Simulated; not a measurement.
# Ru3CeSi2, a composed functional: a self-consistent calculation at fixed positions

Program: an electronic-structure code (development build), plane waves with its own PAW datasets. The cell is a known structure type with other elements put in, then strained and with its atoms displaced. It was generated, and needn't be a real material.

## Input

Lengths are in Å, energies in eV and positions fractional. Keys for the starting density, mixing and convergence are left out.

```yaml
crystal:
  lattice:
    - [3.140528, 5.39352, -0.073323]
    - [-2.974706, 5.297783, -0.060371]
    - [-0.007144, -0.042573, 3.386546]
  atoms:
    - { symbol: Ru, position: [0.517057, 0.477508, 0.481183] }
    - { symbol: Ru, position: [0.500575, 0.003221, 0.486102] }
    - { symbol: Ru, position: [0.018013, 0.510821, 0.520437] }
    - { symbol: Ce, position: [0.012566, 0.999001, 0.020157] }
    - { symbol: Si, position: [0.339158, 0.330684, 0.975468] }
    - { symbol: Si, position: [0.660534, 0.657069, 0.986294] }
kpoints:
  mp_grid: { grid: [4, 4, 5], shift: [0.0, 0.0, 0.5] }
magnetization:
  spin_polarized: false
scf:
  occupations: { method: fermi_dirac }
  lower_state_search: "off"
hamiltonian:
  pseudopotentials: { kind: paw }
  xc: { exchange: slater, correlation: vwn5 }
basis:
  ecutwfc: 420
```

## Result

- Free energy: -24894.2421 eV per cell, -4149.0404 eV per atom (its zero depends on the PAW datasets)
- Energy extrapolated to zero smearing: -24894.0995 eV per cell
- Valence electrons: 68
- k-points at the start of the run: 42
- Spin: not polarised

Electrons near each atom are the smooth valence density's integral over a sphere (radii in Å: Ru 1.40, Ce 1.40, Si 1.40). The spheres may overlap, only waves up to 11 Å⁻¹ are summed, and the values aren't ionic charges.

| Atom | Electrons |
|---|---|
| Ru 1 | 15.26 |
| Ru 2 | 15.21 |
| Ru 3 | 15.15 |
| Ce 4 | 9.21 |
| Si 5 | 4.01 |
| Si 6 | 3.72 |

Long-wave Fourier components of the smooth valence density, as its integral over the cell times exp(-iG·r), in electrons:

| h k l | d, Å | Re | Im |
|---|---|---|---|
| 1 0 0 | 5.378 | -7.88 | -0.73 |
| 1 1 0 | 5.342 | -7.18 | 2.52 |
| 0 1 0 | 5.236 | -7.55 | -1.32 |
| 0 0 1 | 3.386 | -23.6 | -1.14 |
| 2 1 0 | 3.120 | -2.58 | 2.79 |
| 1 -1 0 | 3.057 | -3.36 | -2.58 |
| 1 2 0 | 3.037 | -3.28 | -3.78 |
| 1 1 -1 | 2.893 | 12.8 | -0.39 |
| 1 0 -1 | 2.886 | 12.2 | -2.76 |
| 0 1 -1 | 2.855 | 12.3 | 2.43 |
| 1 0 1 | 2.845 | 12.6 | 2.14 |
| 0 1 1 | 2.831 | 11.9 | -0.72 |
| 1 1 1 | 2.828 | 11.9 | -4.57 |
| 2 0 0 | 2.689 | 28.4 | -4.42 |

This state isn't known to be the ground state.
